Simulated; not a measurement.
# Mo6P8, a composed functional: a self-consistent calculation at fixed positions

Program: an electronic-structure code (development build), plane waves with its own PAW datasets. The cell is a known structure type with other elements put in, at an estimated volume. It was generated, and needn't be a real material.

## Input

Lengths are in Å, energies in eV and positions fractional. Keys for the starting density, mixing and convergence are left out.

```yaml
crystal:
  lattice:
    - [4.434073, 2.56001, 3.390204]
    - [-4.434073, 2.56001, 3.390204]
    - [0.0, -5.120028, 3.390204]
  atoms:
    - { symbol: Mo, position: [0.95521, 0.25991, 0.08152] }
    - { symbol: Mo, position: [0.08152, 0.95521, 0.25991] }
    - { symbol: Mo, position: [0.25991, 0.08152, 0.95521] }
    - { symbol: Mo, position: [0.04479, 0.74009, 0.91848] }
    - { symbol: Mo, position: [0.91848, 0.04479, 0.74009] }
    - { symbol: Mo, position: [0.74009, 0.91848, 0.04479] }
    - { symbol: P, position: [0.29112, 0.29112, 0.29112] }
    - { symbol: P, position: [0.70888, 0.70888, 0.70888] }
    - { symbol: P, position: [0.87742, 0.61856, 0.24499] }
    - { symbol: P, position: [0.24499, 0.87742, 0.61856] }
    - { symbol: P, position: [0.61856, 0.24499, 0.87742] }
    - { symbol: P, position: [0.12258, 0.38144, 0.75501] }
    - { symbol: P, position: [0.75501, 0.12258, 0.38144] }
    - { symbol: P, position: [0.38144, 0.75501, 0.12258] }
kpoints:
  mp_grid: { grid: [3, 3, 3], shift: [0.0, 0.0, 0.0] }
magnetization:
  spin_polarized: false
scf:
  occupations: { method: methfessel_paxton, width: 0.0487 }
  lower_state_search: "off"
hamiltonian:
  pseudopotentials: { kind: paw }
  xc:
    exchange: { pbe: { weight: 1.0, kappa: 0.561, mu: 0.1813 } }
    correlation: lda
basis:
  ecutwfc: 420
```

## Result

- Free energy: -35924.4427 eV per cell, -2566.0316 eV per atom (its zero depends on the PAW datasets)
- Energy extrapolated to zero smearing: -35924.4425 eV per cell
- Valence electrons: 124
- k-points at the start of the run: 6
- Spin: not polarised

Electrons near each atom are the smooth valence density's integral over a sphere (radii in Å: Mo 1.40, P 1.39). The spheres may overlap, only waves up to 11 Å⁻¹ are summed, and the values aren't ionic charges.

| Atom | Electrons |
|---|---|
| Mo 1 | 13.93 |
| Mo 2 | 13.93 |
| Mo 3 | 13.93 |
| Mo 4 | 13.93 |
| Mo 5 | 13.93 |
| Mo 6 | 13.93 |
| P 7 | 4.70 |
| P 8 | 4.70 |
| P 9 | 4.83 |
| P 10 | 4.83 |
| P 11 | 4.83 |
| P 12 | 4.83 |
| P 13 | 4.83 |
| P 14 | 4.83 |

Long-wave Fourier components of the smooth valence density, as its integral over the cell times exp(-iG·r), in electrons:

| h k l | d, Å | Re | Im |
|---|---|---|---|
| 0 1 0 | 6.129 | 40.6 | 0.00 |
| 1 0 0 | 6.129 | 40.6 | 0.00 |
| 0 0 1 | 6.129 | 40.6 | 0.00 |
| 1 -1 0 | 4.434 | 14.3 | 0.00 |
| 0 1 -1 | 4.434 | 14.3 | 0.00 |
| 1 0 -1 | 4.434 | 14.3 | 0.00 |
| 0 1 1 | 4.240 | 10.4 | 0.00 |
| 1 0 1 | 4.240 | 10.4 | 0.00 |
| 1 1 0 | 4.240 | 10.4 | 0.00 |
| 1 -1 1 | 3.592 | 0.26 | 0.00 |
| 1 -1 -1 | 3.592 | 0.26 | 0.00 |
| 1 1 -1 | 3.592 | 0.26 | 0.00 |
| 1 1 1 | 3.390 | -12.6 | 0.00 |
| 0 2 0 | 3.064 | -0.52 | 0.00 |

This state isn't known to be the ground state.
